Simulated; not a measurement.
# Pb2Ti2O6, PBE +U: a self-consistent calculation at fixed positions

Program: an electronic-structure code (development build), plane waves with its own PAW datasets. The cell matches entry 9011192 of the Crystallography Open Database, at 0.971 times its volume per atom.

## Input

Lengths are in Å, energies in eV and positions fractional. Keys for the starting density, mixing and convergence are left out.

```yaml
crystal:
  lattice:
    - [3.86678411, 3.86678411, 0.0]
    - [3.86678411, -3.86678411, 0.0]
    - [0.0, 0.0, 4.11532773]
  atoms:
    - { symbol: Pb, position: [0.0, 0.0, 0.0] }
    - { symbol: Pb, position: [0.5, 0.5, 0.0] }
    - { symbol: Ti, position: [0.0, 0.5, 0.539] }
    - { symbol: Ti, position: [0.5, 0.0, 0.539] }
    - { symbol: O, position: [0.0, 0.5, 0.114] }
    - { symbol: O, position: [0.5, 0.0, 0.114] }
    - { symbol: O, position: [0.25, 0.25, 0.617] }
    - { symbol: O, position: [0.75, 0.75, 0.617] }
    - { symbol: O, position: [0.25, 0.75, 0.617] }
    - { symbol: O, position: [0.75, 0.25, 0.617] }
kpoints:
  mp_grid: { grid: [4, 4, 5], shift: [0.0, 0.0, 0.0] }
magnetization:
  spin_polarized: true
scf:
  occupations: { method: fermi_dirac }
hamiltonian:
  pseudopotentials: { kind: paw }
  xc: pbe
  hubbard:
    projectors: all-electron-ortho-atomic
    sites: [{ species: Ti, l: d, u_eff: 4.27 }]
basis:
  ecutwfc: 420
```

## Result

- Free energy: -32217.3813 eV per cell, -3221.7381 eV per atom (its zero depends on the PAW datasets)
- Energy extrapolated to zero smearing: -32217.3813 eV per cell
- Valence electrons: 88
- k-points at the start of the run: 18
- Spin: collinear, with every site's spin moment under 0.01 μB

Electrons near each atom are the smooth valence density's integral over a sphere (radii in Å: Pb 1.40, Ti 1.40, O 0.95). The spheres may overlap, only waves up to 11 Å⁻¹ are summed, and the values aren't ionic charges.

| Atom | Electrons |
|---|---|
| Pb 1 | 11.88 |
| Pb 2 | 11.88 |
| Ti 3 | 12.11 |
| Ti 4 | 12.11 |
| O 5 | 5.74 |
| O 6 | 5.74 |
| O 7 | 5.75 |
| O 8 | 5.75 |
| O 9 | 5.75 |
| O 10 | 5.75 |

Long-wave Fourier components of the smooth valence density, as its integral over the cell times exp(-iG·r), in electrons:

| h k l | d, Å | Re | Im |
|---|---|---|---|
| 0 0 1 | 4.115 | -5.28 | 11.2 |
| 1 1 0 | 3.867 | -8.55 | 0.00 |
| 1 -1 0 | 3.867 | -8.55 | 0.00 |
| 1 1 1 | 2.818 | 20.6 | 2.39 |
| 1 1 -1 | 2.818 | 20.6 | -2.39 |
| 1 -1 1 | 2.818 | 20.6 | 2.39 |
| 1 -1 -1 | 2.818 | 20.6 | -2.39 |
| 0 2 0 | 2.734 | 18.2 | 0.00 |
| 2 0 0 | 2.734 | 18.2 | 0.00 |
| 0 2 1 | 2.277 | 15.9 | -11.8 |
| 0 2 -1 | 2.277 | 15.9 | 11.8 |
| 2 0 1 | 2.277 | 15.9 | -11.8 |
| 2 0 -1 | 2.277 | 15.9 | 11.8 |
| 0 0 2 | 2.058 | 19.8 | -23.7 |

This state isn't known to be the ground state.
